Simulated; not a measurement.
# Cl2GaCuS4, r2SCAN: a self-consistent calculation at fixed positions

Program: an electronic-structure code (development build), plane waves with its own PAW datasets. The cell is a known structure type with other elements put in, at an estimated volume. It was generated, and needn't be a real material.

## Input

Lengths are in Å, energies in eV and positions fractional. Keys for the starting density, mixing and convergence are left out.

```yaml
crystal:
  lattice:
    - [0.0, 5.623731, 0.0]
    - [5.623731, 0.0, 0.0]
    - [2.811865, 2.811865, -5.551423]
  atoms:
    - { symbol: Cl, position: [0.75, 0.25, 0.5] }
    - { symbol: Cl, position: [0.25, 0.75, 0.5] }
    - { symbol: Ga, position: [0.0, 0.0, 0.0] }
    - { symbol: Cu, position: [0.5, 0.5, 0.0] }
    - { symbol: S, position: [0.62745, 0.62745, 0.25288] }
    - { symbol: S, position: [0.37255, 0.88033, 0.74712] }
    - { symbol: S, position: [0.11967, 0.11967, 0.25288] }
    - { symbol: S, position: [0.88033, 0.37255, 0.74712] }
kpoints:
  mp_grid: { grid: [4, 4, 3], shift: [0.5, 0.5, 0.0] }
magnetization:
  spin_polarized: false
scf:
  occupations: { method: cold, width: 0.0979 }
  lower_state_search: "off"
hamiltonian:
  pseudopotentials: { kind: paw }
  xc: r2scan
basis:
  ecutwfc: 500
```

## Result

- Free energy: -16206.9315 eV per cell, -2025.8664 eV per atom (its zero depends on the PAW datasets)
- Energy extrapolated to zero smearing: -16206.9336 eV per cell
- Valence electrons: 70
- k-points at the start of the run: 16
- Spin: not polarised

Electrons near each atom are the smooth valence density's integral over a sphere (radii in Å: Cl 1.28, Ga 1.40, Cu 1.40, S 1.32). The spheres may overlap, only waves up to 11 Å⁻¹ are summed, and the values aren't ionic charges.

| Atom | Electrons |
|---|---|
| Cl 1 | 6.19 |
| Cl 2 | 6.19 |
| Ga 3 | 11.94 |
| Cu 4 | 18.27 |
| S 5 | 5.21 |
| S 6 | 5.21 |
| S 7 | 5.21 |
| S 8 | 5.21 |

Long-wave Fourier components of the smooth valence density, as its integral over the cell times exp(-iG·r), in electrons:

| h k l | d, Å | Re | Im |
|---|---|---|---|
| 0 0 1 | 5.551 | 17.1 | 0.00 |
| 0 1 0 | 5.017 | -5.70 | 0.00 |
| 0 1 1 | 5.017 | -5.70 | 0.00 |
| 1 0 0 | 5.017 | -5.70 | 0.00 |
| 1 0 1 | 5.017 | -5.70 | 0.00 |
| 1 -1 0 | 3.977 | 17.1 | 0.00 |
| 1 1 1 | 3.977 | 17.1 | 0.00 |
| 1 -1 1 | 3.233 | 31.8 | -11.5 |
| 1 -1 -1 | 3.233 | 31.8 | 11.5 |
| 1 1 0 | 3.233 | 31.8 | -11.5 |
| 1 1 2 | 3.233 | 31.8 | 11.5 |
| 0 1 2 | 3.092 | -5.83 | 0.00 |
| 0 1 -1 | 3.092 | -5.83 | 0.00 |
| 1 0 2 | 3.092 | -5.83 | 0.00 |

This state isn't known to be the ground state.
